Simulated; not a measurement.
# Sr2CrClO8, PBE: a self-consistent calculation at fixed positions

Program: an electronic-structure code (development build), plane waves with its own PAW datasets. The cell is a crystal's, with a point defect. It was generated, and needn't be a real material.

## Input

Lengths are in Å, energies in eV and positions fractional. Keys for the starting density, mixing and convergence are left out.

```yaml
crystal:
  lattice:
    - [0.124557, 5.007488, 0.01149]
    - [5.064967, 0.124557, -0.073987]
    - [2.682921, 2.552331, -6.09565]
  atoms:
    - { symbol: Sr, position: [0.871717, 0.618647, 0.753913] }
    - { symbol: Sr, position: [0.127727, 0.385213, 0.252132] }
    - { symbol: Cr, position: [0.37495, 0.114447, 0.749148] }
    - { symbol: Cl, position: [0.630657, 0.876802, 0.245138] }
    - { symbol: O, position: [0.150852, 0.277662, 0.906507] }
    - { symbol: O, position: [0.780419, 0.927596, 0.414957] }
    - { symbol: O, position: [0.445306, 0.819806, 0.903448] }
    - { symbol: O, position: [0.307992, 0.652991, 0.407266] }
    - { symbol: O, position: [0.837465, 0.714653, 0.091756] }
    - { symbol: O, position: [0.223898, 0.066185, 0.584566] }
    - { symbol: O, position: [0.566138, 0.185622, 0.094994] }
    - { symbol: O, position: [0.703017, 0.344905, 0.581068] }
kpoints:
  mp_grid: { grid: [4, 4, 3], shift: [0.5, 0.0, 0.0] }
magnetization:
  spin_polarized: false
scf:
  occupations: { method: methfessel_paxton, width: 0.0136 }
  lower_state_search: "off"
hamiltonian:
  pseudopotentials: { kind: paw }
  xc: pbe
basis:
  ecutwfc: 420
```

## Result

- Free energy: -16081.8269 eV per cell, -1340.1522 eV per atom (its zero depends on the PAW datasets)
- Energy extrapolated to zero smearing: -16081.8269 eV per cell
- Valence electrons: 89
- k-points at the start of the run: 24
- Spin: not polarised

Electrons near each atom are the smooth valence density's integral over a sphere (radii in Å: Sr 1.40, Cr 1.40, Cl 1.28, O 0.95). The spheres may overlap, only waves up to 11 Å⁻¹ are summed, and the values aren't ionic charges.

| Atom | Electrons |
|---|---|
| Sr 1 | 8.17 |
| Sr 2 | 8.16 |
| Cr 3 | 16.26 |
| Cl 4 | 7.59 |
| O 5 | 5.68 |
| O 6 | 5.60 |
| O 7 | 5.81 |
| O 8 | 5.61 |
| O 9 | 5.69 |
| O 10 | 5.67 |
| O 11 | 5.73 |
| O 12 | 5.62 |

Long-wave Fourier components of the smooth valence density, as its integral over the cell times exp(-iG·r), in electrons:

| h k l | d, Å | Re | Im |
|---|---|---|---|
| 0 0 1 | 6.062 | -0.56 | 6.49 |
| 0 1 1 | 4.718 | 7.48 | 6.00 |
| 1 0 0 | 4.634 | -7.31 | -3.88 |
| 0 1 0 | 4.621 | 7.66 | -4.04 |
| 1 0 1 | 4.615 | 7.00 | -3.96 |
| 1 1 1 | 3.649 | 1.45 | -7.02 |
| 1 -1 0 | 3.472 | -1.19 | -6.01 |
| 0 1 2 | 3.204 | -9.45 | 2.96 |
| 1 0 -1 | 3.153 | -9.68 | 4.62 |
| 1 1 2 | 3.150 | 23.7 | -0.21 |
| 1 0 2 | 3.135 | 10.3 | 5.47 |
| 0 1 -1 | 3.113 | -9.06 | -5.10 |
| 1 1 0 | 3.103 | -24.5 | -1.25 |
| 1 -1 -1 | 3.045 | -22.1 | 0.96 |

This state isn't known to be the ground state.
